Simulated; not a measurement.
# Sn3NiSr, PBE: a self-consistent calculation at fixed positions

Program: an electronic-structure code (development build), plane waves with its own PAW datasets. The cell is strained, with displaced atoms. It was generated, and needn't be a real material.

## Input

Lengths are in Å, energies in eV and positions fractional. Keys for the starting density, mixing and convergence are left out.

```yaml
crystal:
  lattice:
    - [-0.03903, 4.885197, 0.053848]
    - [4.653045, -0.03903, 0.064176]
    - [2.233355, 2.361284, -5.426066]
  atoms:
    - { symbol: Sn, position: [0.740115, 0.259351, 0.504512] }
    - { symbol: Sn, position: [0.220419, 0.773625, 0.483926] }
    - { symbol: Sn, position: [0.441918, 0.475219, 0.094676] }
    - { symbol: Ni, position: [0.65413, 0.610981, 0.682292] }
    - { symbol: Sr, position: [0.032782, 0.98228, 0.98744] }
kpoints:
  mp_grid: { grid: [4, 4, 4], shift: [0.5, 0.0, 0.5] }
magnetization:
  spin_polarized: false
scf:
  occupations: { method: cold, width: 0.011 }
  lower_state_search: "off"
hamiltonian:
  pseudopotentials: { kind: paw }
  xc: pbe
basis:
  ecutwfc: 420
```

## Result

- Free energy: -27457.8075 eV per cell, -5491.5615 eV per atom (its zero depends on the PAW datasets)
- Energy extrapolated to zero smearing: -27457.8075 eV per cell
- Valence electrons: 70
- k-points at the start of the run: 32
- Spin: not polarised

Electrons near each atom are the smooth valence density's integral over a sphere (radii in Å: Sn 1.40, Ni 1.38, Sr 1.40). The spheres may overlap, only waves up to 11 Å⁻¹ are summed, and the values aren't ionic charges.

| Atom | Electrons |
|---|---|
| Sn 1 | 12.34 |
| Sn 2 | 12.25 |
| Sn 3 | 12.39 |
| Ni 4 | 17.98 |
| Sr 5 | 8.05 |

Long-wave Fourier components of the smooth valence density, as the integral over the cell of the density times exp(-iG·r), in electrons:

| h k l | d, Å | Re | Im |
|---|---|---|---|
| 0 0 1 | 5.482 | -12.8 | 8.23 |
| 1 0 0 | 4.499 | -11.1 | 8.00 |
| 1 0 1 | 4.424 | -14.6 | -12.4 |
| 0 1 0 | 4.325 | -15.0 | 9.05 |
| 0 1 1 | 4.240 | -6.90 | -9.43 |
| 1 -1 0 | 3.397 | 10.2 | -7.72 |
| 1 1 1 | 3.340 | 9.84 | 2.91 |
| 1 0 -1 | 2.958 | 13.1 | -5.47 |
| 0 1 -1 | 2.913 | 9.00 | 0.83 |
| 1 1 0 | 2.898 | 25.8 | -9.54 |
| 1 0 2 | 2.895 | 15.3 | 4.58 |
| 1 -1 1 | 2.893 | 24.5 | 13.3 |
| 1 -1 -1 | 2.882 | 16.2 | -3.29 |
| 0 1 2 | 2.836 | 12.0 | 9.88 |

This state isn't known to be the ground state. Spin polarisation was switched off, and a magnetic state may lie much lower.
